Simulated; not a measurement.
# O4PTl2Dy, PBE: a self-consistent calculation at fixed positions

Program: an electronic-structure code (development build), plane waves with its own PAW datasets. The cell is a slab in vacuum. It was generated, and needn't be a real material.

## Input

Lengths are in Å, energies in eV and positions fractional. Keys for the starting density, mixing and convergence are left out.

```yaml
crystal:
  lattice:
    - [3.760314, 0.0, 0.0]
    - [0.071186, -8.914785, 0.0]
    - [0.0, 0.0, 14.39015]
  atoms:
    - { symbol: O, position: [0.531315, 0.831717, 0.202058] }
    - { symbol: O, position: [0.009659, 0.860057, 0.065472] }
    - { symbol: O, position: [0.40275, 0.153199, 0.21333] }
    - { symbol: O, position: [0.991641, 0.169782, 0.074531] }
    - { symbol: P, position: [0.983284, 0.513219, 0.188094] }
    - { symbol: Tl, position: [0.509302, 0.707619, 0.071436] }
    - { symbol: Tl, position: [0.503263, 0.252428, 0.049501] }
    - { symbol: Dy, position: [0.045268, 0.984539, 0.190715] }
kpoints:
  mp_grid: { grid: [5, 2, 1], shift: [0.0, 0.0, 0.0] }
magnetization:
  spin_polarized: false
scf:
  occupations: { method: fermi_dirac }
  lower_state_search: "off"
hamiltonian:
  pseudopotentials: { kind: paw }
  xc: pbe
basis:
  ecutwfc: 420
```

## Result

- Free energy: -36509.0392 eV per cell, -4563.6299 eV per atom (its zero depends on the PAW datasets)
- Energy extrapolated to zero smearing: -36508.6331 eV per cell
- Valence electrons: 75
- k-points at the start of the run: 6
- Spin: not polarised

Electrons near each atom are the smooth valence density's integral over a sphere (radii in Å: O 0.95, P 1.39, Tl 1.40, Dy 1.40). The spheres may overlap, only waves up to 11 Å⁻¹ are summed, and the values aren't ionic charges.

| Atom | Electrons |
|---|---|
| O 1 | 5.55 |
| O 2 | 5.54 |
| O 3 | 5.50 |
| O 4 | 5.62 |
| P 5 | 3.75 |
| Tl 6 | 11.23 |
| Tl 7 | 11.36 |
| Dy 8 | 18.10 |

Long-wave Fourier components of the smooth valence density, as its integral over the cell times exp(-iG·r), in electrons:

| h k l | d, Å | Re | Im |
|---|---|---|---|
| 0 0 1 | 14.390 | 46.0 | -48.4 |
| 0 1 0 | 8.915 | 23.6 | 1.48 |
| 0 1 1 | 7.578 | 12.6 | -20.3 |
| 0 1 -1 | 7.578 | 6.74 | 20.1 |
| 0 0 2 | 7.195 | -2.49 | -45.4 |
| 0 1 2 | 5.599 | -9.64 | -17.8 |
| 0 1 -2 | 5.599 | -15.8 | 11.0 |
| 0 0 3 | 4.797 | -14.5 | -12.0 |
| 0 2 0 | 4.457 | -7.67 | -1.65 |
| 0 2 1 | 4.258 | -13.8 | -6.22 |
| 0 2 -1 | 4.258 | -13.6 | 2.26 |
| 0 1 3 | 4.224 | -13.8 | 1.12 |
| 0 1 -3 | 4.224 | -14.5 | -11.7 |
| 0 2 2 | 3.789 | -23.0 | 1.56 |

This state isn't known to be the ground state.
